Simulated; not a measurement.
# O6Ga2In2, r2SCAN: a self-consistent calculation at fixed positions

Program: an electronic-structure code (development build), plane waves with its own PAW datasets. The cell is strained, with displaced atoms. It was generated, and needn't be a real material.

## Input

Lengths are in Å, energies in eV and positions fractional. Keys for the starting density, mixing and convergence are left out.

```yaml
crystal:
  lattice:
    - [1.699855, 2.945776, -0.004648]
    - [-1.70682, 2.949797, 0.000587]
    - [-0.019041, -0.008527, 12.380178]
  atoms:
    - { symbol: O, position: [0.397419, 0.25457, 0.061102] }
    - { symbol: O, position: [0.593945, 0.67886, 0.582489] }
    - { symbol: O, position: [0.334628, 0.352138, 0.402444] }
    - { symbol: O, position: [0.652641, 0.643521, 0.899531] }
    - { symbol: O, position: [0.032988, 0.933408, 0.233128] }
    - { symbol: O, position: [0.015489, 0.026759, 0.739025] }
    - { symbol: Ga, position: [0.275415, 0.359639, 0.246832] }
    - { symbol: Ga, position: [0.652826, 0.651894, 0.763593] }
    - { symbol: In, position: [0.989411, 0.094452, 0.005244] }
    - { symbol: In, position: [0.997448, 0.017675, 0.511143] }
kpoints:
  mp_grid: { grid: [6, 6, 2], shift: [0.0, 0.5, 0.5] }
magnetization:
  spin_polarized: false
scf:
  occupations: { method: fermi_dirac }
  lower_state_search: "off"
hamiltonian:
  pseudopotentials: { kind: paw }
  xc: r2scan
basis:
  ecutwfc: 500
```

## Result

- Free energy: -22216.1723 eV per cell, -2221.6172 eV per atom (its zero depends on the PAW datasets)
- Energy extrapolated to zero smearing: -22216.1722 eV per cell
- Valence electrons: 88
- k-points at the start of the run: 36
- Spin: not polarised

Electrons near each atom are the smooth valence density's integral over a sphere (radii in Å: O 0.95, Ga 1.40, In 1.40). The spheres may overlap, only waves up to 11 Å⁻¹ are summed, and the values aren't ionic charges.

| Atom | Electrons |
|---|---|
| O 1 | 5.85 |
| O 2 | 5.73 |
| O 3 | 5.65 |
| O 4 | 5.86 |
| O 5 | 5.79 |
| O 6 | 5.74 |
| Ga 7 | 12.78 |
| Ga 8 | 13.18 |
| In 9 | 11.96 |
| In 10 | 11.51 |

Long-wave Fourier components of the smooth valence density, as the integral over the cell of the density times exp(-iG·r), in electrons:

| h k l | d, Å | Re | Im |
|---|---|---|---|
| 0 0 1 | 12.380 | 1.81 | 1.28 |
| 0 0 2 | 6.190 | -1.49 | -0.71 |
| 0 0 3 | 4.127 | -1.81 | 1.50 |
| 0 0 4 | 3.095 | 31.7 | -5.36 |
| 0 1 0 | 2.953 | 3.83 | -3.95 |
| 1 1 0 | 2.948 | 7.44 | -7.29 |
| 1 0 0 | 2.947 | 4.95 | -2.65 |
| 0 1 1 | 2.873 | -19.3 | -4.29 |
| 0 1 -1 | 2.871 | 19.1 | -4.52 |
| 1 0 -1 | 2.869 | 22.3 | 6.05 |
| 1 1 -1 | 2.869 | -27.8 | -6.88 |
| 1 1 1 | 2.867 | 22.7 | 1.08 |
| 1 0 1 | 2.864 | -23.5 | -1.81 |
| 0 1 2 | 2.667 | 10.7 | -13.5 |

This state isn't known to be the ground state.
